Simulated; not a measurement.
# CdSnNa2S4, PBE: a self-consistent calculation at fixed positions

Program: an electronic-structure code (development build), plane waves with its own PAW datasets. The cell is a slab in vacuum. It was generated, and needn't be a real material.

## Input

Lengths are in Å, energies in eV and positions fractional. Keys for the starting density, mixing and convergence are left out.

```yaml
crystal:
  lattice:
    - [6.400555, 0.0, 0.0]
    - [-3.141253, -5.601077, 0.0]
    - [0.0, 0.0, 13.632482]
  atoms:
    - { symbol: Cd, position: [0.184568, 0.314514, 0.207996] }
    - { symbol: Sn, position: [0.833162, 0.634555, 0.113156] }
    - { symbol: Na, position: [0.49558, 0.924143, 0.326796] }
    - { symbol: Na, position: [0.487374, 0.936021, 0.021024] }
    - { symbol: S, position: [0.58392, 0.589153, 0.242973] }
    - { symbol: S, position: [0.919557, 0.339606, 0.084944] }
    - { symbol: S, position: [0.977124, 0.326924, 0.359182] }
    - { symbol: S, position: [0.213266, 0.973973, 0.150604] }
kpoints:
  mp_grid: { grid: [3, 3, 1], shift: [0.5, 0.0, 0.0] }
magnetization:
  spin_polarized: false
scf:
  occupations: { method: fermi_dirac }
  lower_state_search: "off"
hamiltonian:
  pseudopotentials: { kind: paw }
  xc: pbe
basis:
  ecutwfc: 420
```

## Result

- Free energy: -20861.8898 eV per cell, -2607.7362 eV per atom (its zero depends on the PAW datasets)
- Energy extrapolated to zero smearing: -20861.8015 eV per cell
- Valence electrons: 76
- k-points at the start of the run: 5
- Spin: not polarised

Electrons near each atom are the smooth valence density's integral over a sphere (radii in Å: Cd 1.40, Sn 1.40, Na 1.40, S 1.32). The spheres may overlap, only waves up to 11 Å⁻¹ are summed, and the values aren't ionic charges.

| Atom | Electrons |
|---|---|
| Cd 1 | 18.99 |
| Sn 2 | 12.49 |
| Na 3 | 8.16 |
| Na 4 | 8.21 |
| S 5 | 5.42 |
| S 6 | 5.43 |
| S 7 | 5.10 |
| S 8 | 5.40 |

Long-wave Fourier components of the smooth valence density, as the integral over the cell of the density times exp(-iG·r), in electrons:

| h k l | d, Å | Re | Im |
|---|---|---|---|
| 0 0 1 | 13.633 | 24.7 | -54.7 |
| 0 0 2 | 6.816 | -16.0 | -21.6 |
| 0 1 0 | 5.601 | -4.53 | -5.94 |
| 1 0 0 | 5.582 | 3.23 | -6.02 |
| 1 -1 0 | 5.532 | -0.93 | 9.36 |
| 0 1 1 | 5.181 | -9.97 | 10.7 |
| 0 1 -1 | 5.181 | 6.56 | -4.00 |
| 1 0 1 | 5.166 | -5.79 | -3.16 |
| 1 0 -1 | 5.166 | 11.7 | 6.48 |
| 1 -1 1 | 5.126 | 9.22 | -14.2 |
| 1 -1 -1 | 5.126 | -8.65 | -0.08 |
| 0 0 3 | 4.544 | -3.77 | -2.86 |
| 0 1 2 | 4.327 | 8.30 | 21.3 |
| 0 1 -2 | 4.327 | 9.13 | 1.42 |

This state isn't known to be the ground state.
